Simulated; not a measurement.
# CeNaS2, PBE +U with spin-orbit coupling: a self-consistent calculation at fixed positions

Program: an electronic-structure code (development build), plane waves with its own PAW datasets. The cell is a known structure type with other elements put in, then strained and with its atoms displaced. It was generated, and needn't be a real material.

## Input

Lengths are in Å, energies in eV and positions fractional. Keys for the starting density, mixing and convergence are left out.

```yaml
crystal:
  lattice:
    - [4.057722, -0.096805, 0.075218]
    - [-2.112697, 3.544263, -0.02888]
    - [-1.931031, 1.230543, 6.987854]
  atoms:
    - { symbol: Ce, position: [0.515681, 0.489728, 0.499647], spin: 1, spin_axis: [-0.2626, 0.16734, 0.95028] }
    - { symbol: Na, position: [0.01891, 0.010304, 0.008762] }
    - { symbol: S, position: [0.2634, 0.760829, 0.726454] }
    - { symbol: S, position: [0.778935, 0.242578, 0.243875] }
kpoints:
  mp_grid: { grid: [5, 5, 3], shift: [0.5, 0.5, 0.5] }
magnetization:
  noncollinear: true
  spin_orbit: true
scf:
  occupations: { method: fermi_dirac }
hamiltonian:
  pseudopotentials: { kind: paw_fr }
  xc: pbe
  hubbard:
    projectors: all-electron-ortho-atomic
    sites: [{ species: Ce, l: f, u_eff: 7.02 }]
basis:
  ecutwfc: 420
```

## Result

- Free energy: -9878.3748 eV per cell, -2469.5937 eV per atom (its zero depends on the PAW datasets)
- Energy extrapolated to zero smearing: -9878.3748 eV per cell
- Valence electrons: 33
- k-points at the start of the run: 75
- Spin: spinor wavefunctions
- Total spin moment of the cell: about (0.0, -0.4, 0.2) μB

Electrons near each atom are the smooth valence density's integral over a sphere (radii in Å: Ce 1.40, Na 1.40, S 1.32). The spheres may overlap, only waves up to 11 Å⁻¹ are summed, and the values aren't ionic charges. The spin moments are the program's own, under a smooth weight round each atom that overlaps its neighbours', so an atom can show some of a neighbour's spin and they needn't add up to the total.

| Atom | Electrons | Spin moment (x, y, z), μB |
|---|---|---|
| Ce 1 | 9.25 | -0.02, -0.33, 0.22 |
| Na 2 | 8.24 | 0.00, 0.00, 0.00 |
| S 3 | 5.39 | 0.00, 0.00, 0.00 |
| S 4 | 5.35 | 0.00, 0.00, 0.00 |

Eigenvalues of the Hubbard occupation matrices (spin and orbital together):

- Ce 1 4f: 0.00 0.00 0.00 0.00 0.00 0.00 0.00 0.01 0.01 0.01 0.01 0.01 0.01 1.00

Long-wave Fourier components of the smooth valence density, as its integral over the cell times exp(-iG·r), in electrons:

| h k l | d, Å | Re | Im |
|---|---|---|---|
| 0 0 1 | 7.019 | -2.00 | -0.56 |
| 1 -1 -1 | 3.513 | 1.05 | 1.03 |
| 0 0 2 | 3.510 | 6.09 | -2.04 |
| 0 1 0 | 3.442 | 1.81 | -0.82 |
| 1 -1 0 | 3.420 | 5.93 | -0.48 |
| 1 0 0 | 3.408 | 1.77 | -0.33 |
| 0 1 1 | 3.321 | 5.89 | -1.00 |
| 1 0 -1 | 3.233 | 6.05 | 0.42 |
| 1 0 1 | 2.922 | 16.0 | -1.76 |
| 1 -1 -2 | 2.921 | 15.8 | -1.93 |
| 0 1 -1 | 2.902 | 15.9 | -0.33 |
| 1 -1 1 | 2.768 | 3.28 | -0.09 |
| 0 1 2 | 2.697 | 2.77 | -1.33 |
| 1 0 -2 | 2.618 | 3.02 | 0.22 |

This state isn't known to be the ground state. An open f shell has many self-consistent states, and a run often ends in a higher one.
